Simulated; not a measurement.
# Sb4Be2, a composed functional: a self-consistent calculation at fixed positions

Program: an electronic-structure code (development build), plane waves with its own PAW datasets. The cell is a known structure type with other elements put in, at an estimated volume, with no exact symmetry. It was generated, and needn't be a real material.

## Input

Lengths are in Å, energies in eV and positions fractional. Keys for the starting density, mixing and convergence are left out.

```yaml
crystal:
  lattice:
    - [-0.01808367, -0.05627304, 5.35009611]
    - [5.36262956, -0.05710221, -0.01816767]
    - [2.63701237, 4.97559382, -2.73694889]
  atoms:
    - { symbol: Sb, position: [0.145901, 0.127449, 0.217322] }
    - { symbol: Sb, position: [0.860827, 0.909686, 0.757698] }
    - { symbol: Sb, position: [0.387576, 0.363372, 0.724293] }
    - { symbol: Sb, position: [0.607461, 0.692824, 0.264346] }
    - { symbol: Be, position: [0.314674, 0.99273, 0.024865] }
    - { symbol: Be, position: [0.763638, 0.009895, 0.018902] }
kpoints:
  mp_grid: { grid: [2, 2, 2], shift: [0, 0, 0] }
magnetization:
  spin_polarized: false
scf:
  occupations: { method: gaussian, width: 0.1525 }
hamiltonian:
  pseudopotentials: { kind: paw }
  xc:
    exchange: pbe
    correlation: pbe
    exx: { coeff: 0.408, omega: 0.15 }
basis:
  ecutwfc: 420
```

## Result

The hybrid ran on the mesh above. Its free energy and density were then corrected to a 4×4×4 mesh, by adding the change that a PBE run showed between the two meshes.

- Free energy: -26144.4361 eV per cell, -4357.4060 eV per atom (its zero depends on the PAW datasets)
- Valence electrons: 64
- k-points at the start of the run: 8
- Spin: not polarised

Electrons near each atom are the smooth valence density's integral over a sphere (radii in Å: Sb 1.40, Be 1.31). The spheres may overlap, only waves up to 11 Å⁻¹ are summed, and the values aren't ionic charges.

| Atom | Electrons |
|---|---|
| Sb 1 | 13.21 |
| Sb 2 | 13.05 |
| Sb 3 | 13.05 |
| Sb 4 | 13.36 |
| Be 5 | 3.48 |
| Be 6 | 2.91 |

Long-wave Fourier components of the smooth valence density, as its integral over the cell times exp(-iG·r), in electrons:

| h k l | d, Å | Re | Im |
|---|---|---|---|
| 0 0 1 | 4.974 | 2.66 | -0.32 |
| 0 1 0 | 4.763 | 8.93 | -0.02 |
| 1 0 -1 | 4.754 | 7.02 | -1.74 |
| 0 1 1 | 4.678 | 11.4 | -2.89 |
| 1 0 0 | 4.670 | -3.79 | -0.50 |
| 1 -1 -1 | 3.800 | -2.84 | -1.28 |
| 1 1 0 | 3.773 | -3.56 | 0.52 |
| 1 1 -1 | 3.051 | 34.7 | -7.32 |
| 1 -1 0 | 3.020 | 33.3 | 4.92 |
| 1 -1 -2 | 3.020 | -30.6 | -0.84 |
| 1 1 1 | 2.964 | -34.1 | 3.18 |
| 0 1 -1 | 2.848 | 0.32 | 0.61 |
| 1 0 -2 | 2.846 | 8.42 | 0.40 |
| 0 1 2 | 2.794 | -9.30 | -1.47 |

This state isn't known to be the ground state.
